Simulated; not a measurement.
# Te8Mo4, a composed functional: a self-consistent calculation at fixed positions

Program: an electronic-structure code (development build), plane waves with its own PAW datasets. The cell is disordered. It was generated, and needn't be a real material.

## Input

Lengths are in Å, energies in eV and positions fractional. Keys for the starting density, mixing and convergence are left out.

```yaml
crystal:
  lattice:
    - [7.015876, 1.135518, 0.473053]
    - [0.789604, 6.092197, 0.070267]
    - [-1.18379, 0.414029, 7.643829]
  atoms:
    - { symbol: Te, position: [0.042974, 0.685803, 0.622057] }
    - { symbol: Te, position: [0.501106, 0.961714, 0.407862] }
    - { symbol: Te, position: [0.834507, 0.080657, 0.848566] }
    - { symbol: Te, position: [0.657212, 0.720304, 0.748807] }
    - { symbol: Te, position: [0.156364, 0.108559, 0.638906] }
    - { symbol: Te, position: [0.022624, 0.432303, 0.949571] }
    - { symbol: Mo, position: [0.799903, 0.424852, 0.416896] }
    - { symbol: Mo, position: [0.146681, 0.967634, 0.158003] }
    - { symbol: Te, position: [0.184654, 0.481005, 0.302425] }
    - { symbol: Te, position: [0.735693, 0.789351, 0.119062] }
    - { symbol: Mo, position: [0.461449, 0.364165, 0.634854] }
    - { symbol: Mo, position: [0.436878, 0.532626, 0.013731] }
kpoints:
  mp_grid: { grid: [3, 3, 3], shift: [0.0, 0.0, 0.5] }
magnetization:
  spin_polarized: false
scf:
  occupations: { method: fermi_dirac, width: 0.053 }
  lower_state_search: "off"
hamiltonian:
  pseudopotentials: { kind: paw }
  xc: { exchange: r2scan, correlation: pbesol }
basis:
  ecutwfc: 500
```

## Result

- Free energy: -75917.0114 eV per cell, -6326.4176 eV per atom (its zero depends on the PAW datasets)
- Energy extrapolated to zero smearing: -75916.9401 eV per cell
- Valence electrons: 184
- k-points at the start of the run: 14
- Spin: not polarised

Electrons near each atom are the smooth valence density's integral over a sphere (radii in Å: Te 1.40, Mo 1.40). The spheres may overlap, only waves up to 11 Å⁻¹ are summed, and the values aren't ionic charges.

| Atom | Electrons |
|---|---|
| Te 1 | 14.14 |
| Te 2 | 14.07 |
| Te 3 | 14.15 |
| Te 4 | 14.17 |
| Te 5 | 14.10 |
| Te 6 | 14.16 |
| Mo 7 | 12.16 |
| Mo 8 | 12.16 |
| Te 9 | 14.11 |
| Te 10 | 14.10 |
| Mo 11 | 12.25 |
| Mo 12 | 12.15 |

Long-wave Fourier components of the smooth valence density, as its integral over the cell times exp(-iG·r), in electrons:

| h k l | d, Å | Re | Im |
|---|---|---|---|
| 0 0 1 | 7.705 | -3.74 | 12.0 |
| 1 0 0 | 6.797 | 13.0 | 1.79 |
| 0 1 0 | 5.874 | -13.0 | 10.5 |
| 1 0 -1 | 5.350 | 20.3 | 6.00 |
| 1 1 0 | 5.263 | -19.3 | -2.25 |
| 1 0 1 | 4.877 | -3.13 | 15.2 |
| 0 1 1 | 4.836 | 3.75 | 9.90 |
| 0 1 -1 | 4.522 | -9.09 | 6.31 |
| 1 1 -1 | 4.366 | 12.2 | -9.04 |
| 1 1 1 | 4.326 | 7.37 | 10.7 |
| 1 -1 0 | 3.917 | 14.5 | 11.5 |
| 0 0 2 | 3.852 | -1.77 | -10.8 |
| 1 -1 -1 | 3.643 | 15.5 | 9.47 |
| 1 0 -2 | 3.494 | 15.6 | 4.30 |

This state isn't known to be the ground state.
